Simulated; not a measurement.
# CoMn3C, LDA +U with spin-orbit coupling: a self-consistent calculation at fixed positions

Program: an electronic-structure code (development build), plane waves with its own PAW datasets. The cell is a known structure type with other elements put in, at an estimated volume. It was generated, and needn't be a real material.

## Input

Lengths are in Å, energies in eV and positions fractional. Keys for the starting density, mixing and convergence are left out.

```yaml
crystal:
  lattice:
    - [3.797101, 0.0, 0.0]
    - [0.0, 3.797101, 0.0]
    - [0.0, 0.0, 3.797101]
  atoms:
    - { symbol: Co, position: [0.0, 0.0, 0.0], spin: 3, spin_axis: [0.44721, 0.0, 0.89443] }
    - { symbol: Mn, position: [0.0, 0.5, 0.5], spin: 4.5, spin_axis: [0.44721, 0.0, -0.89443] }
    - { symbol: Mn, position: [0.5, 0.0, 0.5], spin: 4.5, spin_axis: [0.44721, 0.0, 0.89443] }
    - { symbol: Mn, position: [0.5, 0.5, 0.0], spin: 4.5, spin_axis: [0.44721, 0.0, -0.89443] }
    - { symbol: C, position: [0.5, 0.5, 0.5] }
kpoints:
  mp_grid: { grid: [5, 5, 5], shift: [0.0, 0.0, 0.0] }
magnetization:
  noncollinear: true
  spin_orbit: true
scf:
  occupations: { method: methfessel_paxton, width: 0.049 }
hamiltonian:
  pseudopotentials: { kind: paw_fr }
  xc: lda
  hubbard:
    projectors: all-electron-ortho-atomic
    sites:
      - { species: Co, l: d, u_eff: 6.11 }
      - { species: Mn, l: d, u_eff: 3.79 }
basis:
  ecutwfc: 420
```

## Result

- Free energy: -16818.1902 eV per cell, -3363.6380 eV per atom (its zero depends on the PAW datasets)
- Energy extrapolated to zero smearing: -16818.1904 eV per cell
- Valence electrons: 66
- k-points at the start of the run: 39
- Spin: spinor wavefunctions
- Total spin moment of the cell: about (1.5, 0.0, 3.0) μB

Electrons near each atom are the smooth valence density's integral over a sphere (radii in Å: Co 1.39, Mn 1.40, C 1.06). The spheres may overlap, only waves up to 11 Å⁻¹ are summed, and the values aren't ionic charges. The spin moments are the program's own, under a smooth weight round each atom that overlaps its neighbours', so an atom can show some of a neighbour's spin and they needn't add up to the total.

| Atom | Electrons | Spin moment (x, y, z), μB |
|---|---|---|
| Co 1 | 16.66 | 0.41, 0.00, 1.70 |
| Mn 2 | 15.25 | -1.31, 0.00, 2.97 |
| Mn 3 | 15.24 | 2.97, 0.00, 1.36 |
| Mn 4 | 15.23 | -0.62, 0.00, -3.15 |
| C 5 | 4.51 | 0.10, 0.00, 0.12 |

Eigenvalues of the Hubbard occupation matrices (spin and orbital together):

- Co 1 3d: 0.07 0.08 0.93 0.93 0.95 0.96 0.97 0.97 0.97 0.98
- Mn 2 3d: 0.10 0.13 0.14 0.17 0.44 0.84 0.94 0.94 0.95 0.98
- Mn 3 3d: 0.11 0.11 0.14 0.16 0.43 0.84 0.94 0.95 0.96 0.98
- Mn 4 3d: 0.07 0.08 0.15 0.16 0.51 0.82 0.94 0.94 0.95 0.98

Long-wave Fourier components of the smooth valence density, as its integral over the cell times exp(-iG·r), in electrons:

| h k l | d, Å | Re | Im |
|---|---|---|---|
| 0 0 1 | 3.797 | -0.76 | 0.00 |
| 0 1 0 | 3.797 | -0.72 | 0.00 |
| 1 0 0 | 3.797 | -0.71 | 0.00 |
| 0 1 1 | 2.685 | 4.41 | 0.00 |
| 0 1 -1 | 2.685 | 4.41 | 0.00 |
| 1 0 1 | 2.685 | 4.40 | 0.00 |
| 1 0 -1 | 2.685 | 4.40 | 0.00 |
| 1 1 0 | 2.685 | 4.40 | 0.00 |
| 1 -1 0 | 2.685 | 4.40 | 0.00 |
| 1 1 1 | 2.192 | 33.3 | 0.00 |
| 1 1 -1 | 2.192 | 33.3 | 0.00 |
| 1 -1 1 | 2.192 | 33.3 | 0.00 |
| 1 -1 -1 | 2.192 | 33.3 | 0.00 |
| 0 0 2 | 1.899 | 31.5 | 0.00 |

This state isn't known to be the ground state.
